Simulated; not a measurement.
# Mo2C3Y2, PBE: a self-consistent calculation at fixed positions

Program: an electronic-structure code (development build), plane waves with its own PAW datasets. The cell is a known structure type with other elements put in, then strained and with its atoms displaced. It was generated, and needn't be a real material.

## Input

Lengths are in Å, energies in eV and positions fractional. Keys for the starting density, mixing and convergence are left out.

```yaml
crystal:
  lattice:
    - [-0.016118, 3.280373, 0.013306]
    - [5.765536, -1.66834, -0.047468]
    - [2.07519, -0.03109, -5.261786]
  atoms:
    - { symbol: Mo, position: [0.139071, 0.285272, 0.675701] }
    - { symbol: Mo, position: [0.90695, 0.72458, 0.316066] }
    - { symbol: C, position: [0.012338, 0.011128, 0.983894] }
    - { symbol: "Y", position: [0.400482, 0.759742, 0.812146] }
    - { symbol: "Y", position: [0.624167, 0.230843, 0.15861] }
    - { symbol: C, position: [0.753534, 0.496965, 0.739278] }
    - { symbol: C, position: [0.211091, 0.511554, 0.262936] }
kpoints:
  mp_grid: { grid: [6, 4, 4], shift: [0.0, 0.0, 0.0] }
magnetization:
  spin_polarized: false
scf:
  occupations: { method: cold, width: 0.0257 }
  lower_state_search: "off"
hamiltonian:
  pseudopotentials: { kind: paw }
  xc: pbe
basis:
  ecutwfc: 420
```

## Result

- Free energy: -18363.5878 eV per cell, -2623.3697 eV per atom (its zero depends on the PAW datasets)
- Energy extrapolated to zero smearing: -18363.5877 eV per cell
- Valence electrons: 62
- k-points at the start of the run: 52
- Spin: not polarised

Electrons near each atom are the smooth valence density's integral over a sphere (radii in Å: Mo 1.40, C 1.06, Y 1.40). The spheres may overlap, only waves up to 11 Å⁻¹ are summed, and the values aren't ionic charges.

| Atom | Electrons |
|---|---|
| Mo 1 | 13.16 |
| Mo 2 | 13.08 |
| C 3 | 4.12 |
| Y 4 | 9.17 |
| Y 5 | 9.20 |
| C 6 | 3.93 |
| C 7 | 3.93 |

Long-wave Fourier components of the smooth valence density, as its integral over the cell times exp(-iG·r), in electrons:

| h k l | d, Å | Re | Im |
|---|---|---|---|
| 0 1 0 | 5.341 | -6.21 | 0.13 |
| 0 0 1 | 5.247 | 1.03 | 0.83 |
| 0 1 1 | 4.728 | 11.8 | -1.68 |
| 0 1 -1 | 3.194 | -0.13 | -0.34 |
| 1 -1 0 | 3.141 | 1.93 | -0.28 |
| 1 0 0 | 3.130 | 6.63 | -1.22 |
| 0 2 1 | 2.849 | -3.65 | -1.01 |
| 1 -1 -1 | 2.846 | 8.83 | -2.63 |
| 1 0 1 | 2.817 | 3.99 | -0.83 |
| 0 1 2 | 2.805 | -10.7 | -1.86 |
| 0 2 0 | 2.671 | -15.2 | -0.31 |
| 0 0 2 | 2.623 | -15.4 | -0.83 |
| 1 0 -1 | 2.575 | -13.8 | 3.51 |
| 1 -1 1 | 2.566 | -15.1 | 2.00 |

This state isn't known to be the ground state.
